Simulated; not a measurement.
# Nb4H8, PBE: a self-consistent calculation at fixed positions

Program: an electronic-structure code (development build), plane waves with its own PAW datasets. The cell is strained, with displaced atoms. It was generated, and needn't be a real material.

## Input

Lengths are in Å, energies in eV and positions fractional. Keys for the starting density, mixing and convergence are left out.

```yaml
crystal:
  lattice:
    - [-4.597785, -0.022864, 0.059608]
    - [-0.059608, -0.032812, 4.400237]
    - [2.291953, 4.586805, 2.137502]
  atoms:
    - { symbol: Nb, position: [0.018925, 0.988159, 0.023922] }
    - { symbol: Nb, position: [0.506746, 0.525387, 0.996812] }
    - { symbol: Nb, position: [0.757655, 0.735025, 0.508655] }
    - { symbol: Nb, position: [0.251939, 0.246938, 0.500443] }
    - { symbol: H, position: [0.870534, 0.13656, 0.247647] }
    - { symbol: H, position: [0.382665, 0.630511, 0.248362] }
    - { symbol: H, position: [0.627797, 0.872752, 0.770997] }
    - { symbol: H, position: [0.151722, 0.356716, 0.773594] }
    - { symbol: H, position: [0.626331, 0.356513, 0.754303] }
    - { symbol: H, position: [0.125303, 0.890977, 0.730095] }
    - { symbol: H, position: [0.871091, 0.619043, 0.253663] }
    - { symbol: H, position: [0.346468, 0.127502, 0.231267] }
kpoints:
  mp_grid: { grid: [5, 5, 4], shift: [0.5, 0.5, 0.0] }
magnetization:
  spin_polarized: false
scf:
  occupations: { method: fermi_dirac }
hamiltonian:
  pseudopotentials: { kind: paw }
  xc: pbe
basis:
  ecutwfc: 420
```

## Result

- Free energy: -18338.6214 eV per cell, -1528.2185 eV per atom (its zero depends on the PAW datasets)
- Energy extrapolated to zero smearing: -18338.5517 eV per cell
- Valence electrons: 60
- k-points at the start of the run: 51
- Spin: not polarised

Electrons near each atom are the smooth valence density's integral over a sphere (radii in Å: Nb 1.40, H 0.66). The spheres may overlap, only waves up to 11 Å⁻¹ are summed, and the values aren't ionic charges.

| Atom | Electrons |
|---|---|
| Nb 1 | 11.62 |
| Nb 2 | 11.61 |
| Nb 3 | 11.49 |
| Nb 4 | 11.58 |
| H 5 | 0.76 |
| H 6 | 0.78 |
| H 7 | 0.77 |
| H 8 | 0.75 |
| H 9 | 0.75 |
| H 10 | 0.76 |
| H 11 | 0.78 |
| H 12 | 0.77 |

Long-wave Fourier components of the smooth valence density, as its integral over the cell times exp(-iG·r), in electrons:

| h k l | d, Å | Re | Im |
|---|---|---|---|
| 0 0 1 | 4.591 | 0.17 | -0.73 |
| 1 0 -1 | 4.126 | -0.04 | 0.99 |
| 1 0 0 | 4.094 | 0.24 | -0.82 |
| 0 1 0 | 3.990 | -0.45 | 1.82 |
| 0 1 1 | 3.945 | 0.39 | 0.63 |
| 1 1 0 | 3.221 | -0.14 | -2.45 |
| 1 -1 -1 | 3.137 | 0.01 | 1.33 |
| 1 1 -1 | 2.658 | 23.2 | -0.02 |
| 1 1 1 | 2.615 | 22.1 | -2.19 |
| 1 -1 0 | 2.595 | 22.6 | -1.42 |
| 1 -1 -2 | 2.586 | 22.7 | 0.72 |
| 1 0 -2 | 2.559 | -0.16 | 1.56 |
| 1 0 1 | 2.536 | -0.78 | -1.45 |
| 0 1 -1 | 2.530 | 0.54 | 1.98 |

This state isn't known to be the ground state.
